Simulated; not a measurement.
# Ag6Se4Rb2, PBE: a self-consistent calculation at fixed positions

Program: an electronic-structure code (development build), plane waves with its own PAW datasets. The cell is a slab in vacuum. It was generated, and needn't be a real material.

## Input

Lengths are in Å, energies in eV and positions fractional. Keys for the starting density, mixing and convergence are left out.

```yaml
crystal:
  lattice:
    - [8.621553, 0.0, 0.0]
    - [1.991283, 17.183725, 0.0]
    - [0.0, 0.0, 14.665739]
  atoms:
    - { symbol: Ag, position: [0.937164, 0.700657, 0.088323] }
    - { symbol: Ag, position: [0.616569, 0.774646, 0.048199] }
    - { symbol: Se, position: [0.576782, 0.223159, 0.068881] }
    - { symbol: Se, position: [0.990234, 0.258758, 0.056548] }
    - { symbol: Ag, position: [0.203303, 0.178801, 0.107021] }
    - { symbol: Ag, position: [0.321557, 0.315044, 0.025473] }
    - { symbol: Ag, position: [0.051293, 0.550368, 0.039014] }
    - { symbol: Ag, position: [0.521786, 0.953303, 0.119384] }
    - { symbol: Se, position: [0.294793, 0.031143, 0.039978] }
    - { symbol: Se, position: [0.287466, 0.457981, 0.101851] }
    - { symbol: Rb, position: [0.898164, 0.082078, 0.010307] }
    - { symbol: Rb, position: [0.223248, 0.845077, 0.007113] }
kpoints:
  mp_grid: { grid: [2, 1, 1], shift: [0.5, 0.5, 0.0] }
magnetization:
  spin_polarized: false
scf:
  occupations: { method: fermi_dirac }
  lower_state_search: "off"
hamiltonian:
  pseudopotentials: { kind: paw }
  xc: pbe
basis:
  ecutwfc: 420
```

## Result

- Free energy: -73948.1682 eV per cell, -6162.3474 eV per atom (its zero depends on the PAW datasets)
- Energy extrapolated to zero smearing: -73947.9351 eV per cell
- Valence electrons: 196
- k-points at the start of the run: 1
- Spin: not polarised

Electrons near each atom are the smooth valence density's integral over a sphere (radii in Å: Ag 1.40, Se 1.40, Rb 1.40). The spheres may overlap, only waves up to 11 Å⁻¹ are summed, and the values aren't ionic charges.

| Atom | Electrons |
|---|---|
| Ag 1 | 17.88 |
| Ag 2 | 17.85 |
| Se 3 | 14.68 |
| Se 4 | 14.89 |
| Ag 5 | 18.04 |
| Ag 6 | 17.86 |
| Ag 7 | 17.88 |
| Ag 8 | 17.89 |
| Se 9 | 14.89 |
| Se 10 | 14.73 |
| Rb 11 | 7.44 |
| Rb 12 | 7.43 |

Long-wave Fourier components of the smooth valence density, as its integral over the cell times exp(-iG·r), in electrons:

| h k l | d, Å | Re | Im |
|---|---|---|---|
| 0 1 0 | 17.184 | 12.1 | -22.5 |
| 0 0 1 | 14.666 | 172 | -73.7 |
| 0 1 1 | 11.155 | 0.63 | -25.7 |
| 0 1 -1 | 11.155 | 17.3 | -14.3 |
| 0 2 0 | 8.592 | -26.9 | -7.58 |
| 1 0 0 | 8.564 | 1.13 | -42.1 |
| 1 1 0 | 8.044 | -70.2 | 10.1 |
| 0 2 1 | 7.413 | -30.7 | 1.11 |
| 0 2 -1 | 7.413 | -21.4 | -14.3 |
| 1 0 1 | 7.396 | -11.3 | -32.6 |
| 1 0 -1 | 7.396 | 18.2 | -41.0 |
| 1 -1 0 | 7.335 | 5.07 | 3.95 |
| 0 0 2 | 7.333 | 113 | -119 |
| 1 1 1 | 7.053 | -53.6 | 42.5 |

This state isn't known to be the ground state.
